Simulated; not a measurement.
# Cu2S2Al2O2, PBE: a self-consistent calculation at fixed positions

Program: an electronic-structure code (development build), plane waves with its own PAW datasets. The cell is a known structure type with other elements put in, then strained and with its atoms displaced. It was generated, and needn't be a real material.

## Input

Lengths are in Å, energies in eV and positions fractional. Keys for the starting density, mixing and convergence are left out.

```yaml
crystal:
  lattice:
    - [3.866796, -0.064882, -0.049637]
    - [-0.064882, 3.882301, -0.050084]
    - [-0.112277, -0.113288, 9.008606]
  atoms:
    - { symbol: Cu, position: [0.756896, 0.254442, 0.502825] }
    - { symbol: Cu, position: [0.239918, 0.764999, 0.49973] }
    - { symbol: S, position: [0.251823, 0.236314, 0.336241] }
    - { symbol: S, position: [0.748114, 0.74595, 0.654706] }
    - { symbol: Al, position: [0.243047, 0.746025, 0.998442] }
    - { symbol: Al, position: [0.766899, 0.250411, 0.002822] }
    - { symbol: O, position: [0.247535, 0.252734, 0.931115] }
    - { symbol: O, position: [0.757306, 0.762937, 0.079119] }
kpoints:
  mp_grid: { grid: [5, 5, 2], shift: [0.5, 0.5, 0.5] }
magnetization:
  spin_polarized: false
scf:
  occupations: { method: methfessel_paxton, width: 0.0471 }
  lower_state_search: "off"
hamiltonian:
  pseudopotentials: { kind: paw }
  xc: pbe
basis:
  ecutwfc: 420
```

## Result

- Free energy: -17265.4008 eV per cell, -2158.1751 eV per atom (its zero depends on the PAW datasets)
- Energy extrapolated to zero smearing: -17265.4002 eV per cell
- Valence electrons: 68
- k-points at the start of the run: 25
- Spin: not polarised

Electrons near each atom are the smooth valence density's integral over a sphere (radii in Å: Cu 1.40, S 1.32, Al 1.40, O 0.95). The spheres may overlap, only waves up to 11 Å⁻¹ are summed, and the values aren't ionic charges.

| Atom | Electrons |
|---|---|
| Cu 1 | 18.57 |
| Cu 2 | 18.56 |
| S 3 | 5.26 |
| S 4 | 5.30 |
| Al 5 | 2.34 |
| Al 6 | 2.34 |
| O 7 | 5.69 |
| O 8 | 5.66 |

Long-wave Fourier components of the smooth valence density, as its integral over the cell times exp(-iG·r), in electrons:

| h k l | d, Å | Re | Im |
|---|---|---|---|
| 0 0 1 | 9.004 | -27.5 | -0.23 |
| 0 0 2 | 4.502 | 38.4 | -1.15 |
| 0 1 0 | 3.880 | 1.58 | -0.07 |
| 1 0 0 | 3.864 | 2.10 | 0.01 |
| 0 1 -1 | 3.597 | 0.12 | 0.31 |
| 1 0 -1 | 3.585 | 0.34 | -0.25 |
| 0 1 1 | 3.530 | -1.79 | -0.80 |
| 1 0 1 | 3.518 | -2.68 | -0.38 |
| 0 0 3 | 3.001 | -21.4 | 1.00 |
| 0 1 -2 | 2.978 | -10.1 | -0.15 |
| 1 0 -2 | 2.971 | -10.4 | -0.06 |
| 0 1 2 | 2.902 | 11.7 | -0.36 |
| 1 0 2 | 2.895 | 13.7 | -0.33 |
| 1 -1 0 | 2.786 | -15.3 | -1.93 |

This state isn't known to be the ground state.
